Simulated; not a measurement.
# H4S4Li4, PBE: a self-consistent calculation at fixed positions

Program: an electronic-structure code (development build), plane waves with its own PAW datasets. The cell is disordered. It was generated, and needn't be a real material.

## Input

Lengths are in Å, energies in eV and positions fractional. Keys for the starting density, mixing and convergence are left out.

```yaml
crystal:
  lattice:
    - [5.561743, 1.281319, -0.205588]
    - [0.578294, 6.521032, -0.498757]
    - [0.610467, -0.95673, 5.626503]
  atoms:
    - { symbol: H, position: [0.623945, 0.963571, 0.913753] }
    - { symbol: H, position: [0.149181, 0.694543, 0.983662] }
    - { symbol: H, position: [0.881778, 0.975209, 0.989961] }
    - { symbol: H, position: [0.953673, 0.163084, 0.447636] }
    - { symbol: S, position: [0.193983, 0.287621, 0.658954] }
    - { symbol: S, position: [0.653447, 0.26959, 0.246181] }
    - { symbol: S, position: [0.675188, 0.154082, 0.683185] }
    - { symbol: S, position: [0.993354, 0.48832, 0.107834] }
    - { symbol: Li, position: [0.56217, 0.760685, 0.374344] }
    - { symbol: Li, position: [0.252788, 0.074143, 0.136661] }
    - { symbol: Li, position: [0.600517, 0.613156, 0.826117] }
    - { symbol: Li, position: [0.091094, 0.767161, 0.616716] }
kpoints:
  mp_grid: { grid: [4, 3, 3], shift: [0.0, 0.5, 0.0] }
magnetization:
  spin_polarized: false
scf:
  occupations: { method: fermi_dirac }
  lower_state_search: "off"
hamiltonian:
  pseudopotentials: { kind: paw }
  xc: pbe
basis:
  ecutwfc: 420
```

## Result

- Free energy: -4486.5143 eV per cell, -373.8762 eV per atom (its zero depends on the PAW datasets)
- Energy extrapolated to zero smearing: -4486.4263 eV per cell
- Valence electrons: 40
- k-points at the start of the run: 19
- Spin: not polarised

Electrons near each atom are the smooth valence density's integral over a sphere (radii in Å: H 0.66, S 1.32, Li 1.40). The spheres may overlap, only waves up to 11 Å⁻¹ are summed, and the values aren't ionic charges.

| Atom | Electrons |
|---|---|
| H 1 | 0.53 |
| H 2 | 0.50 |
| H 3 | 0.48 |
| H 4 | 0.48 |
| S 5 | 4.99 |
| S 6 | 4.96 |
| S 7 | 5.01 |
| S 8 | 5.04 |
| Li 9 | 2.34 |
| Li 10 | 2.41 |
| Li 11 | 2.37 |
| Li 12 | 2.33 |

Long-wave Fourier components of the smooth valence density, as its integral over the cell times exp(-iG·r), in electrons:

| h k l | d, Å | Re | Im |
|---|---|---|---|
| 0 1 0 | 6.036 | -1.25 | -8.35 |
| 0 0 1 | 5.551 | 0.38 | 1.08 |
| 1 0 0 | 5.394 | 0.85 | 3.23 |
| 1 1 0 | 4.897 | -2.14 | 1.74 |
| 0 1 -1 | 4.724 | -2.59 | -0.05 |
| 1 0 1 | 4.103 | 3.73 | 0.27 |
| 1 1 -1 | 3.878 | 1.12 | -1.27 |
| 1 0 -1 | 3.670 | 0.33 | 0.39 |
| 0 1 1 | 3.651 | -2.40 | 3.01 |
| 1 1 1 | 3.495 | -5.35 | -1.25 |
| 1 -1 0 | 3.494 | -3.79 | 0.06 |
| 1 -1 1 | 3.299 | -4.34 | 1.06 |
| 1 2 0 | 3.102 | 5.01 | 2.18 |
| 0 2 0 | 3.018 | -4.72 | -3.26 |

This state isn't known to be the ground state.
